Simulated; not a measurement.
# WSr2O6Co, r2SCAN: a self-consistent calculation at fixed positions

Program: an electronic-structure code (development build), plane waves with its own PAW datasets. The cell matches entry 1541622 of the Crystallography Open Database, at 1.012 times its volume per atom.

## Input

Lengths are in Å, energies in eV and positions fractional. Keys for the starting density, mixing and convergence are left out.

```yaml
crystal:
  lattice:
    - [0.0, 3.968311, 3.968311]
    - [3.968311, 0.0, 3.968311]
    - [3.968311, 3.968311, 0.0]
  atoms:
    - { symbol: W, position: [0.0, 0.0, 0.0] }
    - { symbol: Sr, position: [0.25, 0.25, 0.25] }
    - { symbol: Sr, position: [0.75, 0.75, 0.75] }
    - { symbol: O, position: [0.75, 0.25, 0.25] }
    - { symbol: O, position: [0.25, 0.75, 0.25] }
    - { symbol: O, position: [0.25, 0.75, 0.75] }
    - { symbol: O, position: [0.75, 0.25, 0.75] }
    - { symbol: O, position: [0.25, 0.25, 0.75] }
    - { symbol: O, position: [0.75, 0.75, 0.25] }
    - { symbol: Co, position: [0.5, 0.5, 0.5] }
kpoints:
  mp_grid: { grid: [4, 4, 4], shift: [0.0, 0.0, 0.0] }
magnetization:
  spin_polarized: false
scf:
  occupations: { method: fermi_dirac }
  lower_state_search: "off"
hamiltonian:
  pseudopotentials: { kind: paw }
  xc: r2scan
basis:
  ecutwfc: 500
```

## Result

- Free energy: -26059.7400 eV per cell, -2605.9740 eV per atom (its zero depends on the PAW datasets)
- Energy extrapolated to zero smearing: -26059.6600 eV per cell
- Valence electrons: 87
- k-points at the start of the run: 8
- Spin: not polarised

Electrons near each atom are the smooth valence density's integral over a sphere (radii in Å: W 1.40, Sr 1.40, O 0.95, Co 1.39). The spheres may overlap, only waves up to 11 Å⁻¹ are summed, and the values aren't ionic charges.

| Atom | Electrons |
|---|---|
| W 1 | 12.99 |
| Sr 2 | 8.00 |
| Sr 3 | 8.00 |
| O 4 | 5.74 |
| O 5 | 5.74 |
| O 6 | 5.74 |
| O 7 | 5.74 |
| O 8 | 5.74 |
| O 9 | 5.74 |
| Co 10 | 17.16 |

Long-wave Fourier components of the smooth valence density, as its integral over the cell times exp(-iG·r), in electrons:

| h k l | d, Å | Re | Im |
|---|---|---|---|
| 0 1 0 | 4.582 | -4.56 | 0.00 |
| 1 0 0 | 4.582 | -4.56 | 0.00 |
| 1 1 1 | 4.582 | -4.56 | 0.00 |
| 0 0 1 | 4.582 | -4.56 | 0.00 |
| 1 1 0 | 3.968 | 21.3 | 0.00 |
| 0 1 1 | 3.968 | 21.3 | 0.00 |
| 1 0 1 | 3.968 | 21.3 | 0.00 |
| 1 -1 0 | 2.806 | 18.5 | 0.00 |
| 0 1 -1 | 2.806 | 18.5 | 0.00 |
| 1 0 -1 | 2.806 | 18.5 | 0.00 |
| 1 2 1 | 2.806 | 18.5 | 0.00 |
| 2 1 1 | 2.806 | 18.5 | 0.00 |
| 1 1 2 | 2.806 | 18.5 | 0.00 |
| 0 2 1 | 2.393 | -5.67 | 0.00 |

This state isn't known to be the ground state.
